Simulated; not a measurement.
# O6W2, r2SCAN with spin-orbit coupling: a self-consistent calculation at fixed positions

Program: an electronic-structure code (development build), plane waves with its own PAW datasets. The cell matches entry 1521534 of the Crystallography Open Database, at 1.000 times its volume per atom.

## Input

Lengths are in Å, energies in eV and positions fractional. Keys for the starting density, mixing and convergence are left out.

```yaml
crystal:
  lattice:
    - [5.558, 0.0, 0.0]
    - [0.0, 5.558, 0.0]
    - [0.0, 0.0, 3.745]
  atoms:
    - { symbol: O, position: [0.25, 0.25, 0.478] }
    - { symbol: O, position: [0.75, 0.75, 0.522] }
    - { symbol: W, position: [0.25, 0.25, 0.9271] }
    - { symbol: W, position: [0.75, 0.75, 0.0729] }
    - { symbol: O, position: [0.0, 0.0, 0.0] }
    - { symbol: O, position: [0.5, 0.0, 0.0] }
    - { symbol: O, position: [0.5, 0.5, 0.0] }
    - { symbol: O, position: [0.0, 0.5, 0.0] }
kpoints:
  mp_grid: { grid: [3, 3, 5], shift: [0.5, 0.5, 0.5] }
magnetization:
  noncollinear: true
  spin_orbit: true
scf:
  occupations: { method: fermi_dirac }
hamiltonian:
  pseudopotentials: { kind: paw_fr }
  xc: r2scan
basis:
  ecutwfc: 500
```

## Result

- Free energy: -24159.0009 eV per cell, -3019.8751 eV per atom (its zero depends on the PAW datasets)
- Energy extrapolated to zero smearing: -24159.0008 eV per cell
- Valence electrons: 64
- k-points at the start of the run: 9
- Spin: spinor wavefunctions, with every site's spin moment under 0.01 μB

Electrons near each atom are the smooth valence density's integral over a sphere (radii in Å: O 0.95, W 1.40). The spheres may overlap, only waves up to 11 Å⁻¹ are summed, and the values aren't ionic charges.

| Atom | Electrons |
|---|---|
| O 1 | 5.95 |
| O 2 | 5.95 |
| W 3 | 13.38 |
| W 4 | 13.38 |
| O 5 | 5.73 |
| O 6 | 5.73 |
| O 7 | 5.73 |
| O 8 | 5.73 |

Long-wave Fourier components of the smooth valence density, as its integral over the cell times exp(-iG·r), in electrons:

| h k l | d, Å | Re | Im |
|---|---|---|---|
| 1 1 0 | 3.930 | -27.9 | 0.00 |
| 1 -1 0 | 3.930 | 27.9 | 0.00 |
| 0 0 1 | 3.745 | 25.6 | 0.00 |
| 0 1 1 | 3.106 | 5.29 | 0.00 |
| 0 1 -1 | 3.106 | -5.29 | 0.00 |
| 1 0 1 | 3.106 | 5.29 | 0.00 |
| 1 0 -1 | 3.106 | -5.29 | 0.00 |
| 0 2 0 | 2.779 | -4.39 | 0.00 |
| 2 0 0 | 2.779 | -4.39 | 0.00 |
| 1 1 1 | 2.711 | -2.93 | 0.00 |
| 1 1 -1 | 2.711 | -2.93 | 0.00 |
| 1 -1 1 | 2.711 | 2.93 | 0.00 |
| 1 -1 -1 | 2.711 | 2.93 | 0.00 |
| 0 2 1 | 2.232 | 12.2 | 0.00 |

This state isn't known to be the ground state.
